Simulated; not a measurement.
# SnK2Se4, a composed functional: a self-consistent calculation at fixed positions

Program: an electronic-structure code (development build), plane waves with its own PAW datasets. The cell is a crystal's, with a point defect. It was generated, and needn't be a real material.

## Input

Lengths are in Å, energies in eV and positions fractional. Keys for the starting density, mixing and convergence are left out.

```yaml
crystal:
  lattice:
    - [-3.949056, 3.968758, 3.507379]
    - [4.202532, -4.087707, 3.939738]
    - [3.784256, 3.922907, -3.64547]
  atoms:
    - { symbol: Sn, position: [0.501004, 0.505504, 0.006403] }
    - { symbol: K, position: [0.495319, 0.993517, 0.504354] }
    - { symbol: K, position: [0.008249, 0.500858, 0.504906] }
    - { symbol: Se, position: [0.57853, 0.582235, 0.679507] }
    - { symbol: Se, position: [0.43152, 0.083119, 0.002113] }
    - { symbol: Se, position: [0.893929, 0.907792, 0.328917] }
    - { symbol: Se, position: [0.101922, 0.442694, 0.011998] }
kpoints:
  mp_grid: { grid: [4, 3, 4], shift: [0.0, 0.5, 0.5] }
magnetization:
  spin_polarized: false
scf:
  occupations: { method: gaussian, width: 0.0192 }
  lower_state_search: "off"
hamiltonian:
  pseudopotentials: { kind: paw }
  xc: { exchange: { rpw86: 0.29, b88: 0.71 }, correlation: pbe }
basis:
  ecutwfc: 420
```

## Result

- Free energy: -31095.1392 eV per cell, -4442.1627 eV per atom (its zero depends on the PAW datasets)
- Energy extrapolated to zero smearing: -31095.1376 eV per cell
- Valence electrons: 96
- k-points at the start of the run: 24
- Spin: not polarised

Electrons near each atom are the smooth valence density's integral over a sphere (radii in Å: Sn 1.40, K 1.40, Se 1.40). The spheres may overlap, only waves up to 11 Å⁻¹ are summed, and the values aren't ionic charges.

| Atom | Electrons |
|---|---|
| Sn 1 | 12.28 |
| K 2 | 7.82 |
| K 3 | 7.82 |
| Se 4 | 14.88 |
| Se 5 | 14.76 |
| Se 6 | 14.85 |
| Se 7 | 14.93 |

Long-wave Fourier components of the smooth valence density, as its integral over the cell times exp(-iG·r), in electrons:

| h k l | d, Å | Re | Im |
|---|---|---|---|
| 1 -1 0 | 5.719 | 9.43 | 2.72 |
| 0 1 0 | 5.633 | -12.9 | 3.43 |
| 0 0 1 | 5.496 | 12.5 | -0.95 |
| 0 1 -1 | 5.493 | -12.7 | 1.60 |
| 1 0 0 | 5.325 | -14.1 | 0.53 |
| 1 0 -1 | 5.254 | -13.5 | 0.49 |
| 1 -1 -1 | 3.984 | -4.70 | -0.59 |
| 1 -1 1 | 3.942 | -1.98 | -0.19 |
| 1 1 -1 | 3.715 | -27.3 | 0.35 |
| 1 -2 0 | 3.354 | -7.20 | -35.0 |
| 1 -2 1 | 3.311 | -8.48 | -35.9 |
| 0 1 1 | 3.226 | -9.55 | -31.4 |
| 0 2 -1 | 3.224 | -11.0 | -4.83 |
| 2 -1 0 | 3.159 | -7.30 | 35.4 |

This state isn't known to be the ground state.
